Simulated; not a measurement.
# Ce2Pt4, r2SCAN: a self-consistent calculation at fixed positions

Program: an electronic-structure code (development build), plane waves with its own PAW datasets. The cell is a known structure type with other elements put in, at an estimated volume. It was generated, and needn't be a real material.

## Input

Lengths are in Å, energies in eV and positions fractional. Keys for the starting density, mixing and convergence are left out.

```yaml
crystal:
  lattice:
    - [0.0, 3.897, 3.897]
    - [3.897, 0.0, 3.897]
    - [3.897, 3.897, 0.0]
  atoms:
    - { symbol: Ce, position: [0.0, 0.0, 0.0] }
    - { symbol: Ce, position: [0.25, 0.25, 0.25] }
    - { symbol: Pt, position: [0.625, 0.625, 0.625] }
    - { symbol: Pt, position: [0.125, 0.625, 0.625] }
    - { symbol: Pt, position: [0.625, 0.625, 0.125] }
    - { symbol: Pt, position: [0.625, 0.125, 0.625] }
kpoints:
  mp_grid: { grid: [4, 4, 4], shift: [0.0, 0.0, 0.0] }
magnetization:
  spin_polarized: false
scf:
  occupations: { method: fermi_dirac }
  lower_state_search: "off"
hamiltonian:
  pseudopotentials: { kind: paw }
  xc: r2scan
basis:
  ecutwfc: 500
```

## Result

- Free energy: -63332.9663 eV per cell, -10555.4944 eV per atom (its zero depends on the PAW datasets)
- Energy extrapolated to zero smearing: -63332.7515 eV per cell
- Valence electrons: 96
- k-points at the start of the run: 8
- Spin: not polarised

Electrons near each atom are the smooth valence density's integral over a sphere (radii in Å: Ce 1.40, Pt 1.40). The spheres may overlap, only waves up to 11 Å⁻¹ are summed, and the values aren't ionic charges.

| Atom | Electrons |
|---|---|
| Ce 1 | 9.33 |
| Ce 2 | 9.33 |
| Pt 3 | 17.08 |
| Pt 4 | 17.08 |
| Pt 5 | 17.08 |
| Pt 6 | 17.08 |

Long-wave Fourier components of the smooth valence density, as its integral over the cell times exp(-iG·r), in electrons:

| h k l | d, Å | Re | Im |
|---|---|---|---|
| 0 1 0 | 4.500 | -12.7 | 12.7 |
| 1 0 0 | 4.500 | -12.7 | 12.7 |
| 0 0 1 | 4.500 | -12.7 | 12.7 |
| 1 1 1 | 4.500 | -12.7 | -12.7 |
| 0 1 -1 | 2.756 | 7.56 | 0.00 |
| 1 0 -1 | 2.756 | 7.56 | 0.00 |
| 1 2 1 | 2.756 | 7.56 | 0.00 |
| 1 -1 0 | 2.756 | 7.56 | 0.00 |
| 2 1 1 | 2.756 | 7.56 | 0.00 |
| 1 1 2 | 2.756 | 7.56 | 0.00 |
| 1 2 0 | 2.350 | 14.3 | 14.3 |
| 2 1 0 | 2.350 | 14.3 | 14.3 |
| 0 2 1 | 2.350 | 14.3 | 14.3 |
| 1 1 -1 | 2.350 | 14.3 | -14.3 |

This state isn't known to be the ground state.
